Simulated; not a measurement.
# In2Te4Ag2, PBE: a self-consistent calculation at fixed positions

Program: an electronic-structure code (development build), plane waves with its own PAW datasets. The cell is strained, with displaced atoms. It was generated, and needn't be a real material.

## Input

Lengths are in Å, energies in eV and positions fractional. Keys for the starting density, mixing and convergence are left out.

```yaml
crystal:
  lattice:
    - [0.022637, 6.486696, -0.054357]
    - [6.561579, 0.022637, -0.060675]
    - [3.35137, 3.307757, -6.34544]
  atoms:
    - { symbol: In, position: [0.488175, 0.515957, 0.056321] }
    - { symbol: In, position: [0.22779, 0.751753, 0.514719] }
    - { symbol: Te, position: [0.394921, 0.407687, 0.743512] }
    - { symbol: Te, position: [0.661147, 0.166265, 0.212962] }
    - { symbol: Te, position: [0.906459, 0.856128, 0.70503] }
    - { symbol: Te, position: [0.168458, 0.611829, 0.244717] }
    - { symbol: Ag, position: [0.023228, 0.002121, 0.975848] }
    - { symbol: Ag, position: [0.712677, 0.26258, 0.518662] }
kpoints:
  mp_grid: { grid: [3, 3, 3], shift: [0.0, 0.5, 0.0] }
magnetization:
  spin_polarized: false
scf:
  occupations: { method: fermi_dirac }
  lower_state_search: "off"
hamiltonian:
  pseudopotentials: { kind: paw }
  xc: pbe
basis:
  ecutwfc: 420
```

## Result

- Free energy: -54294.9704 eV per cell, -6786.8713 eV per atom (its zero depends on the PAW datasets)
- Energy extrapolated to zero smearing: -54294.9700 eV per cell
- Valence electrons: 128
- k-points at the start of the run: 14
- Spin: not polarised

Electrons near each atom are the smooth valence density's integral over a sphere (radii in Å: In 1.40, Te 1.40, Ag 1.40). The spheres may overlap, only waves up to 11 Å⁻¹ are summed, and the values aren't ionic charges.

| Atom | Electrons |
|---|---|
| In 1 | 11.81 |
| In 2 | 11.70 |
| Te 3 | 14.17 |
| Te 4 | 14.16 |
| Te 5 | 14.36 |
| Te 6 | 14.40 |
| Ag 7 | 17.92 |
| Ag 8 | 18.03 |

Long-wave Fourier components of the smooth valence density, as its integral over the cell times exp(-iG·r), in electrons:

| h k l | d, Å | Re | Im |
|---|---|---|---|
| 0 0 1 | 6.286 | -1.51 | 1.64 |
| 0 1 1 | 5.861 | 2.96 | 8.12 |
| 1 0 1 | 5.804 | 4.23 | -1.80 |
| 0 1 0 | 5.772 | -1.66 | -4.87 |
| 1 0 0 | 5.725 | 3.46 | 1.26 |
| 1 1 1 | 4.628 | -0.45 | -8.79 |
| 1 -1 0 | 4.597 | 0.74 | -5.67 |
| 1 1 2 | 3.772 | 45.2 | -48.5 |
| 1 -1 -1 | 3.713 | 30.8 | -32.8 |
| 1 -1 1 | 3.709 | 45.5 | 45.2 |
| 1 1 0 | 3.683 | 57.4 | 42.7 |
| 0 1 2 | 3.562 | 12.0 | 0.58 |
| 1 0 2 | 3.547 | 13.4 | 13.7 |
| 0 1 -1 | 3.502 | 9.53 | -3.24 |

This state isn't known to be the ground state.
